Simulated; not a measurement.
# Dy4As4Te4, PBE: a self-consistent calculation at fixed positions

Program: an electronic-structure code (development build), plane waves with its own PAW datasets. The cell is a known structure type with other elements put in, then strained and with its atoms displaced. It was generated, and needn't be a real material.

## Input

Lengths are in Å, energies in eV and positions fractional. Keys for the starting density, mixing and convergence are left out.

```yaml
crystal:
  lattice:
    - [7.739328, -0.005486, 0.05521]
    - [-0.002925, 4.031916, 0.010596]
    - [0.07242, 0.026071, 10.010874]
  atoms:
    - { symbol: Dy, position: [0.216454, 0.239865, 0.342419] }
    - { symbol: Dy, position: [0.266161, 0.748716, 0.843588] }
    - { symbol: Dy, position: [0.717861, 0.23859, 0.157367] }
    - { symbol: Dy, position: [0.773019, 0.747245, 0.653913] }
    - { symbol: As, position: [0.086134, 0.260687, 0.048694] }
    - { symbol: As, position: [0.400712, 0.757425, 0.542394] }
    - { symbol: As, position: [0.578915, 0.2405, 0.452297] }
    - { symbol: As, position: [0.903094, 0.737919, 0.955016] }
    - { symbol: Te, position: [0.09603, 0.278641, 0.647762] }
    - { symbol: Te, position: [0.413766, 0.766094, 0.139469] }
    - { symbol: Te, position: [0.593987, 0.234779, 0.848412] }
    - { symbol: Te, position: [0.912346, 0.745252, 0.35583] }
kpoints:
  mp_grid: { grid: [3, 5, 2], shift: [0.5, 0.0, 0.0] }
magnetization:
  spin_polarized: false
scf:
  occupations: { method: fermi_dirac }
  lower_state_search: "off"
hamiltonian:
  pseudopotentials: { kind: paw }
  xc: pbe
basis:
  ecutwfc: 420
```

## Result

- Free energy: -89764.3923 eV per cell, -7480.3660 eV per atom (its zero depends on the PAW datasets)
- Energy extrapolated to zero smearing: -89762.8429 eV per cell
- Valence electrons: 204
- k-points at the start of the run: 16
- Spin: not polarised

Electrons near each atom are the smooth valence density's integral over a sphere (radii in Å: Dy 1.40, As 1.40, Te 1.40). The spheres may overlap, only waves up to 11 Å⁻¹ are summed, and the values aren't ionic charges.

| Atom | Electrons |
|---|---|
| Dy 1 | 17.86 |
| Dy 2 | 17.85 |
| Dy 3 | 17.86 |
| Dy 4 | 17.85 |
| As 5 | 13.96 |
| As 6 | 13.97 |
| As 7 | 13.98 |
| As 8 | 13.95 |
| Te 9 | 14.18 |
| Te 10 | 14.17 |
| Te 11 | 14.17 |
| Te 12 | 14.19 |

Long-wave Fourier components of the smooth valence density, as its integral over the cell times exp(-iG·r), in electrons:

| h k l | d, Å | Re | Im |
|---|---|---|---|
| 0 0 1 | 10.010 | -0.26 | -0.18 |
| 1 0 0 | 7.739 | 0.58 | -0.83 |
| 1 0 1 | 6.165 | 8.82 | 1.98 |
| 1 0 -1 | 6.080 | 8.43 | 1.42 |
| 0 0 2 | 5.005 | 4.13 | -0.32 |
| 1 0 2 | 4.231 | 16.3 | 1.06 |
| 1 0 -2 | 4.175 | -17.6 | -2.52 |
| 0 1 0 | 4.032 | 1.08 | 0.24 |
| 2 0 0 | 3.869 | -17.2 | -3.70 |
| 0 1 1 | 3.747 | -25.8 | -3.24 |
| 0 1 -1 | 3.733 | 26.1 | 3.48 |
| 2 0 1 | 3.627 | 4.49 | -4.55 |
| 2 0 -1 | 3.592 | -5.06 | 2.93 |
| 1 -1 0 | 3.578 | -5.70 | -0.16 |

This state isn't known to be the ground state.
